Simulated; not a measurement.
# Ag2Sn2Dy2, PBE: a self-consistent calculation at fixed positions

Program: an electronic-structure code (development build), plane waves with its own PAW datasets. The cell is strained, with displaced atoms. It was generated, and needn't be a real material.

## Input

Lengths are in Å, energies in eV and positions fractional. Keys for the starting density, mixing and convergence are left out.

```yaml
crystal:
  lattice:
    - [4.642185, -0.014633, -0.009238]
    - [-2.333765, 4.038931, -0.002859]
    - [-0.014488, -0.013542, 7.255148]
  atoms:
    - { symbol: Ag, position: [0.730848, 0.376364, 0.342784] }
    - { symbol: Ag, position: [0.299648, 0.699537, 0.794538] }
    - { symbol: Sn, position: [0.589638, 0.253454, 0.70339] }
    - { symbol: Sn, position: [0.344335, 0.685932, 0.225097] }
    - { symbol: Dy, position: [0.016317, 0.01344, 0.986832] }
    - { symbol: Dy, position: [0.97589, 0.951903, 0.485268] }
kpoints:
  mp_grid: { grid: [5, 5, 3], shift: [0.5, 0.0, 0.5] }
magnetization:
  spin_polarized: false
scf:
  occupations: { method: fermi_dirac }
  lower_state_search: "off"
hamiltonian:
  pseudopotentials: { kind: paw }
  xc: pbe
basis:
  ecutwfc: 420
```

## Result

- Free energy: -48434.4133 eV per cell, -8072.4022 eV per atom (its zero depends on the PAW datasets)
- Energy extrapolated to zero smearing: -48433.6223 eV per cell
- Valence electrons: 106
- k-points at the start of the run: 38
- Spin: not polarised

Electrons near each atom are the smooth valence density's integral over a sphere (radii in Å: Ag 1.40, Sn 1.40, Dy 1.40). The spheres may overlap, only waves up to 11 Å⁻¹ are summed, and the values aren't ionic charges.

| Atom | Electrons |
|---|---|
| Ag 1 | 18.36 |
| Ag 2 | 18.36 |
| Sn 3 | 12.62 |
| Sn 4 | 12.43 |
| Dy 5 | 17.91 |
| Dy 6 | 18.06 |

Long-wave Fourier components of the smooth valence density, as the integral over the cell of the density times exp(-iG·r), in electrons:

| h k l | d, Å | Re | Im |
|---|---|---|---|
| 0 0 1 | 7.255 | -6.50 | 1.66 |
| 1 -1 0 | 4.034 | -2.04 | -5.80 |
| 0 1 0 | 4.032 | 9.84 | 6.17 |
| 1 0 0 | 4.012 | 9.24 | -1.67 |
| 0 0 2 | 3.627 | -6.42 | 17.5 |
| 0 1 -1 | 3.530 | 7.49 | 0.28 |
| 1 -1 -1 | 3.528 | 4.30 | 17.2 |
| 1 -1 1 | 3.523 | 0.32 | 10.3 |
| 1 0 -1 | 3.519 | -11.1 | -12.2 |
| 0 1 1 | 3.518 | 1.26 | 15.2 |
| 1 0 1 | 3.503 | 13.6 | -22.7 |
| 0 1 -2 | 2.702 | 32.5 | 0.50 |
| 1 -1 -2 | 2.700 | 37.0 | -0.64 |
| 1 0 -2 | 2.698 | 40.1 | 2.28 |

This state isn't known to be the ground state. Spin polarisation was switched off, and a magnetic state may lie much lower.
